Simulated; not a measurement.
# Sb2Be2Na2, a composed functional: a self-consistent calculation at fixed positions

Program: an electronic-structure code (development build), plane waves with its own PAW datasets. The cell is disordered. It was generated, and needn't be a real material.

## Input

Lengths are in Å, energies in eV and positions fractional. Keys for the starting density, mixing and convergence are left out.

```yaml
crystal:
  lattice:
    - [4.941565, 1.032339, 1.220109]
    - [0.561578, 5.936587, -0.417234]
    - [-0.889791, -0.923826, 4.727834]
  atoms:
    - { symbol: Sb, position: [0.387221, 0.572541, 0.43998] }
    - { symbol: Sb, position: [0.851783, 0.712655, 0.622135] }
    - { symbol: Be, position: [0.355858, 0.200404, 0.717749] }
    - { symbol: Be, position: [0.065413, 0.550284, 0.036037] }
    - { symbol: Na, position: [0.824338, 0.130762, 0.379882] }
    - { symbol: Na, position: [0.388172, 0.884174, 0.051522] }
kpoints:
  mp_grid: { grid: [4, 3, 4], shift: [0.0, 0.0, 0.0] }
magnetization:
  spin_polarized: false
scf:
  occupations: { method: fermi_dirac, width: 0.0113 }
  lower_state_search: "off"
hamiltonian:
  pseudopotentials: { kind: paw }
  xc: { exchange: r2scan, correlation: pbe }
basis:
  ecutwfc: 500
```

## Result

- Free energy: -16158.3309 eV per cell, -2693.0552 eV per atom (its zero depends on the PAW datasets)
- Energy extrapolated to zero smearing: -16158.3301 eV per cell
- Valence electrons: 52
- k-points at the start of the run: 26
- Spin: not polarised

Electrons near each atom are the smooth valence density's integral over a sphere (radii in Å: Sb 1.40, Be 1.31, Na 1.40). The spheres may overlap, only waves up to 11 Å⁻¹ are summed, and the values aren't ionic charges.

| Atom | Electrons |
|---|---|
| Sb 1 | 13.20 |
| Sb 2 | 13.19 |
| Be 3 | 1.32 |
| Be 4 | 1.49 |
| Na 5 | 8.29 |
| Na 6 | 8.33 |

Long-wave Fourier components of the smooth valence density, as the integral over the cell of the density times exp(-iG·r), in electrons:

| h k l | d, Å | Re | Im |
|---|---|---|---|
| 0 1 0 | 5.513 | -3.73 | 16.3 |
| 1 0 0 | 4.976 | -4.03 | 2.24 |
| 0 0 1 | 4.692 | -16.8 | -2.84 |
| 1 1 0 | 4.366 | 4.91 | 3.05 |
| 0 1 -1 | 4.221 | 18.6 | -0.52 |
| 1 0 1 | 3.592 | -8.50 | -2.82 |
| 1 1 -1 | 3.450 | -5.94 | 1.98 |
| 1 -1 0 | 3.260 | 0.41 | 7.73 |
| 1 0 -1 | 3.260 | 0.50 | -14.5 |
| 0 1 1 | 3.154 | 3.95 | -5.02 |
| 1 -1 1 | 3.029 | -0.06 | -0.09 |
| 1 1 1 | 2.991 | -10.4 | -25.2 |
| 1 2 0 | 2.770 | -0.25 | -14.9 |
| 0 2 0 | 2.756 | -2.13 | -10.5 |

This state isn't known to be the ground state.
